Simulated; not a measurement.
# Ga4MoRbAlF4, r2SCAN: a self-consistent calculation at fixed positions

Program: an electronic-structure code (development build), plane waves with its own PAW datasets. The cell is a stack of two films. It was generated, and needn't be a real material.

## Input

Lengths are in Å, energies in eV and positions fractional. Keys for the starting density, mixing and convergence are left out.

```yaml
crystal:
  lattice:
    - [3.87266, 0.010065, 0.028134]
    - [1.045597, 6.960219, 0.128674]
    - [0.052568, 0.121061, 7.324119]
  atoms:
    - { symbol: Ga, position: [0.01891, 0.26271, 0.284533] }
    - { symbol: Ga, position: [0.320248, 0.691026, 0.163978] }
    - { symbol: Mo, position: [0.688556, 0.978618, 0.223947] }
    - { symbol: Ga, position: [0.90288, 0.563644, 0.350693] }
    - { symbol: Ga, position: [0.470453, 0.393871, 0.114451] }
    - { symbol: Rb, position: [0.606747, 0.675422, 0.839145] }
    - { symbol: Al, position: [0.104782, 0.172161, 0.630806] }
    - { symbol: F, position: [0.596743, 0.184608, 0.622012] }
    - { symbol: F, position: [0.115326, 0.175906, 0.839432] }
    - { symbol: F, position: [0.071605, 0.920012, 0.631286] }
    - { symbol: F, position: [0.124594, 0.465448, 0.633108] }
kpoints:
  mp_grid: { grid: [5, 3, 3], shift: [0.0, 0.5, 0.5] }
magnetization:
  spin_polarized: true
scf:
  occupations: { method: fermi_dirac }
hamiltonian:
  pseudopotentials: { kind: paw }
  xc: r2scan
basis:
  ecutwfc: 500
```

## Result

- Free energy: -27186.0614 eV per cell, -2471.4601 eV per atom (its zero depends on the PAW datasets)
- Energy extrapolated to zero smearing: -27186.0210 eV per cell
- Valence electrons: 106
- k-points at the start of the run: 23
- Spin: collinear
- Total spin moment of the cell: about 2.8 μB

Electrons near each atom are the smooth valence density's integral over a sphere (radii in Å: Ga 1.40, Mo 1.40, Rb 1.40, Al 1.40, F 0.96). The spheres may overlap, only waves up to 11 Å⁻¹ are summed, and the values aren't ionic charges. The spin moments are the program's own, from other spheres that don't overlap.

| Atom | Electrons | Spin moment, μB |
|---|---|---|
| Ga 1 | 12.51 | -0.04 |
| Ga 2 | 12.50 | -0.04 |
| Mo 3 | 12.24 | 2.20 |
| Ga 4 | 12.20 | -0.01 |
| Ga 5 | 12.35 | -0.01 |
| Rb 6 | 7.55 | 0.00 |
| Al 7 | 4.58 | 0.00 |
| F 8 | 6.78 | 0.00 |
| F 9 | 6.87 | 0.01 |
| F 10 | 6.76 | 0.01 |
| F 11 | 6.71 | -0.01 |

Long-wave Fourier components of the smooth valence density, as its integral over the cell times exp(-iG·r), in electrons:

| h k l | d, Å | Re | Im |
|---|---|---|---|
| 0 0 1 | 7.320 | -0.22 | -23.6 |
| 0 1 0 | 6.955 | -10.8 | -7.45 |
| 0 1 1 | 5.130 | -0.34 | 13.7 |
| 0 1 -1 | 4.959 | -4.90 | -5.31 |
| 1 0 0 | 3.828 | 6.52 | -2.61 |
| 0 0 2 | 3.660 | -30.2 | -16.8 |
| 1 1 0 | 3.590 | -0.10 | 0.51 |
| 0 2 0 | 3.477 | -1.70 | -6.32 |
| 1 0 1 | 3.405 | -13.3 | -3.92 |
| 1 0 -1 | 3.380 | -25.6 | -7.44 |
| 0 1 2 | 3.285 | -4.07 | -0.67 |
| 1 1 1 | 3.257 | 15.0 | -1.62 |
| 0 1 -2 | 3.195 | -3.53 | 3.96 |
| 1 1 -1 | 3.191 | 9.04 | -2.44 |

This state isn't known to be the ground state.
